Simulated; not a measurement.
# Pt4Ge4, PBE: a self-consistent calculation at fixed positions

Program: an electronic-structure code (development build), plane waves with its own PAW datasets. The cell is strained, with displaced atoms. It was generated, and needn't be a real material.

## Input

Lengths are in Å, energies in eV and positions fractional. Keys for the starting density, mixing and convergence are left out.

```yaml
crystal:
  lattice:
    - [5.749964, 0.072399, 0.227364]
    - [0.046802, 3.791959, -0.011473]
    - [0.241875, -0.018881, 5.932064]
  atoms:
    - { symbol: Pt, position: [0.024794, 0.25409, 0.209705] }
    - { symbol: Pt, position: [0.48478, 0.727572, 0.724456] }
    - { symbol: Pt, position: [0.517826, 0.268097, 0.305801] }
    - { symbol: Pt, position: [0.03038, 0.743605, 0.808104] }
    - { symbol: Ge, position: [0.172614, 0.243891, 0.580142] }
    - { symbol: Ge, position: [0.363509, 0.729277, 0.06384] }
    - { symbol: Ge, position: [0.648074, 0.286568, 0.895961] }
    - { symbol: Ge, position: [0.829094, 0.748552, 0.388566] }
kpoints:
  mp_grid: { grid: [3, 5, 3], shift: [0.5, 0.0, 0.0] }
magnetization:
  spin_polarized: false
scf:
  occupations: { method: fermi_dirac }
  lower_state_search: "off"
hamiltonian:
  pseudopotentials: { kind: paw }
  xc: pbe
basis:
  ecutwfc: 420
```

## Result

- Free energy: -67272.2010 eV per cell, -8409.0251 eV per atom (its zero depends on the PAW datasets)
- Energy extrapolated to zero smearing: -67272.1589 eV per cell
- Valence electrons: 128
- k-points at the start of the run: 23
- Spin: not polarised

Electrons near each atom are the smooth valence density's integral over a sphere (radii in Å: Pt 1.40, Ge 1.40). The spheres may overlap, only waves up to 11 Å⁻¹ are summed, and the values aren't ionic charges.

| Atom | Electrons |
|---|---|
| Pt 1 | 17.18 |
| Pt 2 | 17.63 |
| Pt 3 | 17.21 |
| Pt 4 | 17.13 |
| Ge 5 | 13.40 |
| Ge 6 | 13.86 |
| Ge 7 | 13.46 |
| Ge 8 | 13.20 |

Long-wave Fourier components of the smooth valence density, as its integral over the cell times exp(-iG·r), in electrons:

| h k l | d, Å | Re | Im |
|---|---|---|---|
| 0 0 1 | 5.918 | 2.55 | 0.90 |
| 1 0 0 | 5.735 | -4.06 | -4.61 |
| 1 0 1 | 4.294 | -0.29 | -4.69 |
| 1 0 -1 | 3.962 | -11.2 | 2.01 |
| 0 1 0 | 3.791 | -7.74 | 0.15 |
| 0 1 -1 | 3.203 | 20.0 | 7.05 |
| 1 1 0 | 3.200 | 5.01 | -1.76 |
| 0 1 1 | 3.181 | -25.4 | 4.70 |
| 1 -1 0 | 3.126 | 3.99 | -0.46 |
| 0 0 2 | 2.959 | -20.0 | 9.29 |
| 2 0 0 | 2.867 | 25.5 | -7.03 |
| 1 1 1 | 2.861 | 27.2 | 5.29 |
| 1 -1 1 | 2.823 | -23.0 | -3.87 |
| 1 1 -1 | 2.771 | 25.1 | -8.67 |

This state isn't known to be the ground state.
